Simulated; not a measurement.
# Sr2As3Na3, PBE: a self-consistent calculation at fixed positions

Program: an electronic-structure code (development build), plane waves with its own PAW datasets. The cell is a crystal's, with a point defect. It was generated, and needn't be a real material.

## Input

Lengths are in Å, energies in eV and positions fractional. Keys for the starting density, mixing and convergence are left out.

```yaml
crystal:
  lattice:
    - [3.842033, 6.775239, -0.003835]
    - [-3.913431, 6.816461, 1.8e-05]
    - [-0.002257, -0.00129, 4.587222]
  atoms:
    - { symbol: Sr, position: [0.587203, 0.398797, 0.477494] }
    - { symbol: Sr, position: [0.398269, 0.004577, 0.526945] }
    - { symbol: As, position: [0.009449, 0.99255, 0.4806] }
    - { symbol: As, position: [0.343361, 0.317301, 0.997706] }
    - { symbol: As, position: [0.650199, 0.683682, 0.960293] }
    - { symbol: Na, position: [0.217302, 0.775411, 0.00328] }
    - { symbol: Na, position: [0.748729, 0.002861, 0.998739] }
    - { symbol: Na, position: [0.982903, 0.263097, 0.038337] }
kpoints:
  mp_grid: { grid: [3, 3, 4], shift: [0.5, 0.5, 0.0] }
magnetization:
  spin_polarized: false
scf:
  occupations: { method: fermi_dirac }
  lower_state_search: "off"
hamiltonian:
  pseudopotentials: { kind: paw }
  xc: pbe
basis:
  ecutwfc: 420
```

## Result

- Free energy: -26119.8786 eV per cell, -3264.9848 eV per atom (its zero depends on the PAW datasets)
- Energy extrapolated to zero smearing: -26119.7334 eV per cell
- Valence electrons: 92
- k-points at the start of the run: 19
- Spin: not polarised

Electrons near each atom are the smooth valence density's integral over a sphere (radii in Å: Sr 1.40, As 1.40, Na 1.40). The spheres may overlap, only waves up to 11 Å⁻¹ are summed, and the values aren't ionic charges.

| Atom | Electrons |
|---|---|
| Sr 1 | 8.02 |
| Sr 2 | 8.06 |
| As 3 | 14.00 |
| As 4 | 13.92 |
| As 5 | 13.88 |
| Na 6 | 8.35 |
| Na 7 | 8.35 |
| Na 8 | 8.32 |

Long-wave Fourier components of the smooth valence density, as its integral over the cell times exp(-iG·r), in electrons:

| h k l | d, Å | Re | Im |
|---|---|---|---|
| 1 1 0 | 6.796 | 9.46 | -4.00 |
| 0 1 0 | 6.767 | 13.0 | -4.63 |
| 1 0 0 | 6.705 | -5.61 | -0.73 |
| 0 0 1 | 4.587 | 21.5 | 0.02 |
| 1 2 0 | 3.930 | 19.5 | 8.34 |
| 2 1 0 | 3.894 | 27.1 | -5.87 |
| 1 -1 0 | 3.878 | 23.9 | 1.84 |
| 1 1 -1 | 3.803 | -18.0 | 8.37 |
| 1 1 1 | 3.801 | -15.7 | -1.20 |
| 0 1 1 | 3.798 | -18.5 | 1.93 |
| 0 1 -1 | 3.796 | -9.63 | 3.54 |
| 1 0 -1 | 3.788 | -5.42 | 6.50 |
| 1 0 1 | 3.784 | -7.94 | -3.58 |
| 2 2 0 | 3.398 | 0.84 | 5.60 |

This state isn't known to be the ground state.
